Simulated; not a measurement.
# Zr4Si4Pd4, r2SCAN: a self-consistent calculation at fixed positions

Program: an electronic-structure code (development build), plane waves with its own PAW datasets. The cell is a known structure type with other elements put in, at an estimated volume. It was generated, and needn't be a real material.

## Input

Lengths are in Å, energies in eV and positions fractional. Keys for the starting density, mixing and convergence are left out.

```yaml
crystal:
  lattice:
    - [6.508012, 0.0, 0.0]
    - [0.0, 3.837449, 0.0]
    - [0.0, 0.0, 7.493625]
  atoms:
    - { symbol: Zr, position: [0.0274, 0.25, 0.1815] }
    - { symbol: Zr, position: [0.4726, 0.75, 0.6815] }
    - { symbol: Zr, position: [0.5274, 0.25, 0.3185] }
    - { symbol: Zr, position: [0.9726, 0.75, 0.8185] }
    - { symbol: Si, position: [0.7645, 0.25, 0.6312] }
    - { symbol: Si, position: [0.7355, 0.75, 0.1312] }
    - { symbol: Si, position: [0.2645, 0.25, 0.8688] }
    - { symbol: Si, position: [0.2355, 0.75, 0.3688] }
    - { symbol: Pd, position: [0.1426, 0.25, 0.559] }
    - { symbol: Pd, position: [0.3574, 0.75, 0.059] }
    - { symbol: Pd, position: [0.6426, 0.25, 0.941] }
    - { symbol: Pd, position: [0.8574, 0.75, 0.441] }
kpoints:
  mp_grid: { grid: [3, 5, 3], shift: [0.0, 0.5, 0.5] }
magnetization:
  spin_polarized: false
scf:
  occupations: { method: fermi_dirac }
  lower_state_search: "off"
hamiltonian:
  pseudopotentials: { kind: paw }
  xc: r2scan
basis:
  ecutwfc: 500
```

## Result

- Free energy: -47291.5530 eV per cell, -3940.9628 eV per atom (its zero depends on the PAW datasets)
- Energy extrapolated to zero smearing: -47291.5208 eV per cell
- Valence electrons: 136
- k-points at the start of the run: 12
- Spin: not polarised

Electrons near each atom are the smooth valence density's integral over a sphere (radii in Å: Zr 1.40, Si 1.40, Pd 1.40). The spheres may overlap, only waves up to 11 Å⁻¹ are summed, and the values aren't ionic charges.

| Atom | Electrons |
|---|---|
| Zr 1 | 10.11 |
| Zr 2 | 10.11 |
| Zr 3 | 10.11 |
| Zr 4 | 10.11 |
| Si 5 | 3.91 |
| Si 6 | 3.91 |
| Si 7 | 3.91 |
| Si 8 | 3.91 |
| Pd 9 | 17.72 |
| Pd 10 | 17.72 |
| Pd 11 | 17.72 |
| Pd 12 | 17.72 |

Long-wave Fourier components of the smooth valence density, as its integral over the cell times exp(-iG·r), in electrons:

| h k l | d, Å | Re | Im |
|---|---|---|---|
| 1 0 1 | 4.914 | -21.1 | 0.00 |
| 1 0 -1 | 4.914 | -21.1 | 0.00 |
| 0 0 2 | 3.747 | 20.0 | 0.00 |
| 0 1 1 | 3.416 | -1.63 | 0.00 |
| 0 1 -1 | 3.416 | 1.63 | 0.00 |
| 2 0 0 | 3.254 | 8.09 | 0.00 |
| 1 0 2 | 3.247 | -23.9 | 0.00 |
| 1 0 -2 | 3.247 | 23.9 | 0.00 |
| 1 1 1 | 3.024 | 29.4 | 0.00 |
| 1 1 -1 | 3.024 | 29.4 | 0.00 |
| 1 -1 1 | 3.024 | -29.4 | 0.00 |
| 1 -1 -1 | 3.024 | -29.4 | 0.00 |
| 2 0 1 | 2.985 | 8.65 | 0.00 |
| 2 0 -1 | 2.985 | -8.65 | 0.00 |

This state isn't known to be the ground state.
